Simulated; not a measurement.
# S2B2Si, PBE: a self-consistent calculation at fixed positions

Program: an electronic-structure code (development build), plane waves with its own PAW datasets. The cell is a crystal's, with a point defect. It was generated, and needn't be a real material.

## Input

Lengths are in Å, energies in eV and positions fractional. Keys for the starting density, mixing and convergence are left out.

```yaml
crystal:
  lattice:
    - [1.713947, 2.979527, 0.007837]
    - [-1.740168, 2.994666, 0.036781]
    - [-0.043852, 0.039029, 5.234674]
  atoms:
    - { symbol: S, position: [0.319267, 0.322792, 0.261065] }
    - { symbol: S, position: [0.669771, 0.650927, 0.724276] }
    - { symbol: B, position: [0.999057, 0.081139, 0.994419] }
    - { symbol: B, position: [0.983357, 0.026245, 0.509258] }
    - { symbol: Si, position: [0.273488, 0.409409, 0.794264] }
kpoints:
  mp_grid: { grid: [6, 6, 4], shift: [0.5, 0.0, 0.0] }
magnetization:
  spin_polarized: false
scf:
  occupations: { method: fermi_dirac }
hamiltonian:
  pseudopotentials: { kind: paw }
  xc: pbe
basis:
  ecutwfc: 420
```

## Result

- Free energy: -2742.4449 eV per cell, -548.4890 eV per atom (its zero depends on the PAW datasets)
- Energy extrapolated to zero smearing: -2742.4142 eV per cell
- Valence electrons: 22
- k-points at the start of the run: 72
- Spin: not polarised

Electrons near each atom are the smooth valence density's integral over a sphere (radii in Å: S 1.32, B 1.15, Si 1.40). The spheres may overlap, only waves up to 11 Å⁻¹ are summed, and the values aren't ionic charges.

| Atom | Electrons |
|---|---|
| S 1 | 5.36 |
| S 2 | 6.39 |
| B 3 | 2.74 |
| B 4 | 2.61 |
| Si 5 | 5.18 |

Long-wave Fourier components of the smooth valence density, as its integral over the cell times exp(-iG·r), in electrons:

| h k l | d, Å | Re | Im |
|---|---|---|---|
| 0 0 1 | 5.234 | -0.29 | 2.75 |
| 0 1 0 | 3.001 | -1.14 | -1.57 |
| 1 1 0 | 2.987 | -0.73 | -0.05 |
| 1 0 0 | 2.979 | 0.19 | -0.98 |
| 0 1 1 | 2.628 | -2.98 | -1.34 |
| 0 0 2 | 2.617 | -2.45 | 0.03 |
| 1 1 1 | 2.611 | 2.78 | 0.19 |
| 1 0 -1 | 2.597 | 3.03 | -0.43 |
| 1 0 1 | 2.581 | -2.57 | -0.44 |
| 0 1 -1 | 2.579 | 2.89 | 0.17 |
| 1 1 -1 | 2.578 | -2.66 | -0.34 |
| 0 1 2 | 1.994 | 2.13 | -0.14 |
| 1 1 2 | 1.983 | 1.38 | -0.18 |
| 1 0 -2 | 1.973 | 1.14 | -0.01 |

This state isn't known to be the ground state.
